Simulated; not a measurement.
# O8B3Br2La2, a composed functional: a self-consistent calculation at fixed positions

Program: an electronic-structure code (development build), plane waves with its own PAW datasets. The cell is a crystal's, with a point defect. It was generated, and needn't be a real material.

## Input

Lengths are in Å, energies in eV and positions fractional. Keys for the starting density, mixing and convergence are left out.

```yaml
crystal:
  lattice:
    - [4.307438, 0.173598, -0.119973]
    - [2.327187, 6.749832, -0.026202]
    - [-0.071777, 1.262592, 8.361588]
  atoms:
    - { symbol: O, position: [0.523438, 0.632621, 0.179239] }
    - { symbol: O, position: [0.470491, 0.385608, 0.821983] }
    - { symbol: B, position: [0.42845, 0.444416, 0.188839] }
    - { symbol: O, position: [0.642901, 0.249398, 0.190293] }
    - { symbol: O, position: [0.359983, 0.774032, 0.80213] }
    - { symbol: B, position: [0.827174, 0.649296, 0.159055] }
    - { symbol: B, position: [0.156825, 0.339438, 0.844768] }
    - { symbol: O, position: [0.118828, 0.469041, 0.156661] }
    - { symbol: O, position: [0.937985, 0.533459, 0.846657] }
    - { symbol: O, position: [0.871239, 0.845369, 0.075214] }
    - { symbol: O, position: [0.145638, 0.159229, 0.920279] }
    - { symbol: Br, position: [0.83357, 0.792262, 0.455004] }
    - { symbol: Br, position: [0.163234, 0.188082, 0.54383] }
    - { symbol: La, position: [0.239339, 0.024154, 0.217594] }
    - { symbol: La, position: [0.778138, 0.98609, 0.765309] }
kpoints:
  mp_grid: { grid: [5, 3, 2], shift: [0.0, 0.0, 0.5] }
magnetization:
  spin_polarized: false
scf:
  occupations: { method: cold, width: 0.046 }
  lower_state_search: "off"
hamiltonian:
  pseudopotentials: { kind: paw }
  xc: { exchange: rpbe, correlation: lyp }
total_charge: -2
basis:
  ecutwfc: 420
```

## Result

- Free energy: -23115.5871 eV per cell, -1541.0391 eV per atom (its zero depends on the PAW datasets)
- Energy extrapolated to zero smearing: -23115.5870 eV per cell
- Valence electrons: 95
- k-points at the start of the run: 15
- Spin: not polarised

Electrons near each atom are the smooth valence density's integral over a sphere (radii in Å: O 0.95, B 1.15, Br 1.40, La 1.40). The spheres may overlap, only waves up to 11 Å⁻¹ are summed, and the values aren't ionic charges.

| Atom | Electrons |
|---|---|
| O 1 | 5.97 |
| O 2 | 5.63 |
| B 3 | 5.20 |
| O 4 | 5.89 |
| O 5 | 5.50 |
| B 6 | 4.50 |
| B 7 | 4.96 |
| O 8 | 6.10 |
| O 9 | 5.73 |
| O 10 | 5.72 |
| O 11 | 5.87 |
| Br 12 | 6.23 |
| Br 13 | 6.27 |
| La 14 | 8.14 |
| La 15 | 8.22 |

Long-wave Fourier components of the smooth valence density, as its integral over the cell times exp(-iG·r), in electrons:

| h k l | d, Å | Re | Im |
|---|---|---|---|
| 0 0 1 | 8.349 | 20.7 | -1.64 |
| 0 1 0 | 6.569 | 3.52 | -0.74 |
| 0 1 1 | 5.606 | -4.79 | 1.84 |
| 0 1 -1 | 4.810 | -8.69 | -3.11 |
| 1 1 0 | 4.176 | -6.66 | 1.65 |
| 0 0 2 | 4.174 | -19.3 | -2.14 |
| 1 0 0 | 4.003 | 4.50 | -2.79 |
| 0 1 2 | 3.803 | 5.88 | -0.01 |
| 1 1 1 | 3.750 | -0.28 | 0.30 |
| 1 0 -1 | 3.736 | -0.49 | -4.23 |
| 1 1 -1 | 3.720 | 2.57 | 1.99 |
| 1 0 1 | 3.494 | 2.20 | 0.49 |
| 0 1 -2 | 3.297 | 2.74 | 0.31 |
| 0 2 0 | 3.284 | -0.57 | 1.04 |

This state isn't known to be the ground state.
